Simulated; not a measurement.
# Cu3F4H4Cl4, PBE: a self-consistent calculation at fixed positions

Program: an electronic-structure code (development build), plane waves with its own PAW datasets. The cell is a crystal's, with a point defect. It was generated, and needn't be a real material.

## Input

Lengths are in Å, energies in eV and positions fractional. Keys for the starting density, mixing and convergence are left out.

```yaml
crystal:
  lattice:
    - [5.634209, -0.02457, -0.018646]
    - [-0.029506, 6.729725, -0.072666]
    - [-2.633163, -0.049145, 5.590821]
  atoms:
    - { symbol: Cu, position: [0.235429, 0.123464, 0.954844], spin: 1.0 }
    - { symbol: Cu, position: [0.742369, 0.886559, 0.020195], spin: 1.0 }
    - { symbol: Cu, position: [0.755437, 0.391288, 0.972292], spin: 1.0 }
    - { symbol: F, position: [0.15223, 0.358583, 0.127394] }
    - { symbol: F, position: [0.330891, 0.85864, 0.880922] }
    - { symbol: F, position: [0.841591, 0.642195, 0.872796] }
    - { symbol: F, position: [0.636333, 0.143017, 0.101203] }
    - { symbol: H, position: [0.215897, 0.366551, 0.294632] }
    - { symbol: H, position: [0.282474, 0.849307, 0.716639] }
    - { symbol: H, position: [0.780252, 0.655246, 0.721775] }
    - { symbol: H, position: [0.725848, 0.150136, 0.289713] }
    - { symbol: Cl, position: [0.325403, 0.402676, 0.693012] }
    - { symbol: Cl, position: [0.185139, 0.923082, 0.303072] }
    - { symbol: Cl, position: [0.665583, 0.589913, 0.314569] }
    - { symbol: Cl, position: [0.815617, 0.090417, 0.703099] }
kpoints:
  mp_grid: { grid: [4, 3, 3], shift: [0.5, 0.5, 0.5] }
magnetization:
  spin_polarized: true
scf:
  occupations: { method: gaussian, width: 0.0356 }
hamiltonian:
  pseudopotentials: { kind: paw }
  xc: pbe
total_charge: 2
basis:
  ecutwfc: 420
```

## Result

- Free energy: -27496.8865 eV per cell, -1833.1258 eV per atom (its zero depends on the PAW datasets)
- Energy extrapolated to zero smearing: -27496.8859 eV per cell
- Valence electrons: 115
- k-points at the start of the run: 18
- Spin: collinear
- Total spin moment of the cell: about -1.0 μB

Electrons near each atom are the smooth valence density's integral over a sphere (radii in Å: Cu 1.40, F 0.96, H 0.66, Cl 1.28). The spheres may overlap, only waves up to 11 Å⁻¹ are summed, and the values aren't ionic charges. The spin moments are the program's own, from other spheres that don't overlap.

| Atom | Electrons | Spin moment, μB |
|---|---|---|
| Cu 1 | 18.48 | -0.51 |
| Cu 2 | 18.34 | 0.46 |
| Cu 3 | 18.39 | -0.52 |
| F 4 | 6.84 | -0.01 |
| F 5 | 6.84 | 0.00 |
| F 6 | 6.92 | -0.01 |
| F 7 | 6.80 | -0.01 |
| H 8 | 1.08 | 0.00 |
| H 9 | 1.10 | 0.00 |
| H 10 | 1.43 | 0.00 |
| H 11 | 0.74 | 0.00 |
| Cl 12 | 6.07 | -0.22 |
| Cl 13 | 6.06 | 0.10 |
| Cl 14 | 5.98 | -0.01 |
| Cl 15 | 6.13 | -0.13 |

Long-wave Fourier components of the smooth valence density, as its integral over the cell times exp(-iG·r), in electrons:

| h k l | d, Å | Re | Im |
|---|---|---|---|
| 0 1 0 | 6.728 | 12.5 | -12.5 |
| 0 0 1 | 5.581 | 61.0 | 6.33 |
| 1 0 0 | 5.089 | 0.41 | 16.0 |
| 1 0 -1 | 4.969 | -1.09 | 16.0 |
| 0 1 -1 | 4.342 | 10.4 | -10.7 |
| 0 1 1 | 4.251 | 13.3 | -10.9 |
| 1 -1 0 | 4.093 | 10.5 | -11.1 |
| 1 1 0 | 4.026 | -13.4 | -13.8 |
| 1 1 -1 | 4.002 | -21.2 | -12.9 |
| 1 -1 -1 | 3.993 | -2.10 | -9.63 |
| 0 2 0 | 3.364 | 7.27 | 14.5 |
| 1 0 1 | 3.147 | 3.04 | 15.8 |
| 1 0 -2 | 3.063 | -5.99 | 15.0 |
| 0 2 -1 | 2.909 | -3.99 | 14.3 |

A later search on this cell and these settings reached a state 5.1 meV per atom lower, so the state above isn't the ground state.
